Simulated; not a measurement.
# Cl8Pd2Ag4, a composed functional: a self-consistent calculation at fixed positions

Program: an electronic-structure code (development build), plane waves with its own PAW datasets. The cell is strained, with displaced atoms. It was generated, and needn't be a real material.

## Input

Lengths are in Å, energies in eV and positions fractional. Keys for the starting density, mixing and convergence are left out.

```yaml
crystal:
  lattice:
    - [5.159236, 4.02614, -0.135655]
    - [5.202047, -4.079783, 0.103755]
    - [0.025544, 0.240213, -8.100009]
  atoms:
    - { symbol: Cl, position: [0.773306, 0.771878, 0.008373] }
    - { symbol: Cl, position: [0.688588, 0.701233, 0.523188] }
    - { symbol: Cl, position: [0.218967, 0.24447, 0.976092] }
    - { symbol: Cl, position: [0.274889, 0.301592, 0.492387] }
    - { symbol: Pd, position: [0.979668, 0.031211, 0.008677] }
    - { symbol: Pd, position: [0.517996, 0.474569, 0.451791] }
    - { symbol: Ag, position: [0.98653, 0.515441, 0.727869] }
    - { symbol: Ag, position: [0.514597, 0.003863, 0.230149] }
    - { symbol: Ag, position: [0.037344, 0.441483, 0.242541] }
    - { symbol: Ag, position: [0.489533, 0.061438, 0.747796] }
    - { symbol: Cl, position: [0.830685, 0.195941, 0.840377] }
    - { symbol: Cl, position: [0.663038, 0.297211, 0.285753] }
    - { symbol: Cl, position: [0.196641, 0.778462, 0.178144] }
    - { symbol: Cl, position: [0.261453, 0.725255, 0.661718] }
kpoints:
  mp_grid: { grid: [3, 3, 3], shift: [0.5, 0.0, 0.0] }
magnetization:
  spin_polarized: false
scf:
  occupations: { method: fermi_dirac, width: 0.0405 }
  lower_state_search: "off"
hamiltonian:
  pseudopotentials: { kind: paw }
  xc: { exchange: { rpw86: 0.29, rpbe: 0.71 }, correlation: pbe }
basis:
  ecutwfc: 420
```

## Result

- Free energy: -53115.2228 eV per cell, -3793.9445 eV per atom (its zero depends on the PAW datasets)
- Energy extrapolated to zero smearing: -53115.2228 eV per cell
- Valence electrons: 168
- k-points at the start of the run: 14
- Spin: not polarised

Electrons near each atom are the smooth valence density's integral over a sphere (radii in Å: Cl 1.28, Pd 1.40, Ag 1.40). The spheres may overlap, only waves up to 11 Å⁻¹ are summed, and the values aren't ionic charges.

| Atom | Electrons |
|---|---|
| Cl 1 | 6.20 |
| Cl 2 | 6.36 |
| Cl 3 | 6.26 |
| Cl 4 | 6.35 |
| Pd 5 | 17.77 |
| Pd 6 | 18.28 |
| Ag 7 | 17.88 |
| Ag 8 | 17.92 |
| Ag 9 | 17.85 |
| Ag 10 | 17.81 |
| Cl 11 | 6.73 |
| Cl 12 | 7.09 |
| Cl 13 | 6.21 |
| Cl 14 | 6.19 |

Long-wave Fourier components of the smooth valence density, as its integral over the cell times exp(-iG·r), in electrons:

| h k l | d, Å | Re | Im |
|---|---|---|---|
| 0 0 1 | 8.089 | 2.50 | -5.84 |
| 0 1 0 | 6.412 | -2.45 | -16.4 |
| 1 0 0 | 6.346 | -0.22 | 0.08 |
| 1 1 0 | 5.180 | -31.4 | 5.84 |
| 0 1 -1 | 5.133 | 42.1 | -6.24 |
| 1 0 1 | 5.120 | 32.6 | 9.51 |
| 0 1 1 | 4.924 | 35.6 | -0.23 |
| 1 0 -1 | 4.875 | 34.6 | -3.86 |
| 1 1 1 | 4.376 | -1.97 | -7.16 |
| 1 1 -1 | 4.349 | 2.10 | 5.00 |
| 1 -1 0 | 4.048 | -25.1 | 1.50 |
| 0 0 2 | 4.045 | -26.2 | -4.83 |
| 1 -1 1 | 3.709 | 7.85 | 4.98 |
| 1 -1 -1 | 3.537 | -8.24 | 13.3 |

This state isn't known to be the ground state.
